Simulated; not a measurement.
# Ag6Bi4Ru2, a composed functional: a self-consistent calculation at fixed positions

Program: an electronic-structure code (development build), plane waves with its own PAW datasets. The cell is a known structure type with other elements put in, at an estimated volume. It was generated, and needn't be a real material.

## Input

Lengths are in Å, energies in eV and positions fractional. Keys for the starting density, mixing and convergence are left out.

```yaml
crystal:
  lattice:
    - [0.0, 0.0, 6.61211401]
    - [6.93726192, 0.0, 0.0]
    - [3.46863146, 5.77427743, -3.30605751]
  atoms:
    - { symbol: Ag, position: [0.5, 0.0, 0.5] }
    - { symbol: Ag, position: [0.0, 0.0, 0.5] }
    - { symbol: Ag, position: [0.0, 0.5, 0.5] }
    - { symbol: Ag, position: [0.5, 0.5, 0.5] }
    - { symbol: Bi, position: [0.0945, 0.2323, 0.189] }
    - { symbol: Bi, position: [0.9055, 0.7677, 0.811] }
    - { symbol: Bi, position: [0.4055, 0.4213, 0.811] }
    - { symbol: Bi, position: [0.5945, 0.5787, 0.189] }
    - { symbol: Ag, position: [0.0, 0.0, 0.0] }
    - { symbol: Ag, position: [0.5, 0.0, 0.0] }
    - { symbol: Ru, position: [0.25, 0.5, 0.0] }
    - { symbol: Ru, position: [0.75, 0.5, 0.0] }
kpoints:
  mp_grid: { grid: [3, 3, 3], shift: [0.0, 0.0, 0.0] }
magnetization:
  spin_polarized: false
scf:
  occupations: { method: fermi_dirac }
  lower_state_search: "off"
hamiltonian:
  pseudopotentials: { kind: paw }
  xc: { exchange: rpw86, correlation: lda }
basis:
  ecutwfc: 420
```

## Result

- Free energy: -108380.6663 eV per cell, -9031.7222 eV per atom (its zero depends on the PAW datasets)
- Energy extrapolated to zero smearing: -108380.5802 eV per cell
- Valence electrons: 206
- k-points at the start of the run: 8
- Spin: not polarised

Electrons near each atom are the smooth valence density's integral over a sphere (radii in Å: Ag 1.40, Bi 1.40, Ru 1.40). The spheres may overlap, only waves up to 11 Å⁻¹ are summed, and the values aren't ionic charges.

| Atom | Electrons |
|---|---|
| Ag 1 | 18.25 |
| Ag 2 | 18.25 |
| Ag 3 | 18.25 |
| Ag 4 | 18.25 |
| Bi 5 | 13.64 |
| Bi 6 | 13.64 |
| Bi 7 | 13.64 |
| Bi 8 | 13.64 |
| Ag 9 | 18.25 |
| Ag 10 | 18.25 |
| Ru 11 | 16.23 |
| Ru 12 | 16.23 |

Long-wave Fourier components of the smooth valence density, as its integral over the cell times exp(-iG·r), in electrons:

| h k l | d, Å | Re | Im |
|---|---|---|---|
| 0 1 0 | 5.947 | -13.2 | 0.00 |
| 0 1 1 | 5.947 | -13.2 | 0.00 |
| 0 0 1 | 5.774 | 12.5 | 0.00 |
| 1 -1 0 | 3.685 | 31.4 | 0.00 |
| 1 1 1 | 3.685 | -31.4 | 0.00 |
| 1 1 -1 | 3.685 | 31.4 | 0.00 |
| 1 -1 -2 | 3.685 | -31.4 | 0.00 |
| 0 2 1 | 3.469 | -26.4 | 0.00 |
| 0 1 -1 | 3.366 | 9.21 | 0.00 |
| 0 1 2 | 3.366 | 9.21 | 0.00 |
| 2 0 -1 | 3.306 | -13.6 | 0.00 |
| 0 2 0 | 2.973 | 88.3 | 0.00 |
| 0 2 2 | 2.973 | 88.3 | 0.00 |
| 1 -2 -1 | 2.968 | -14.4 | 0.00 |

This state isn't known to be the ground state.
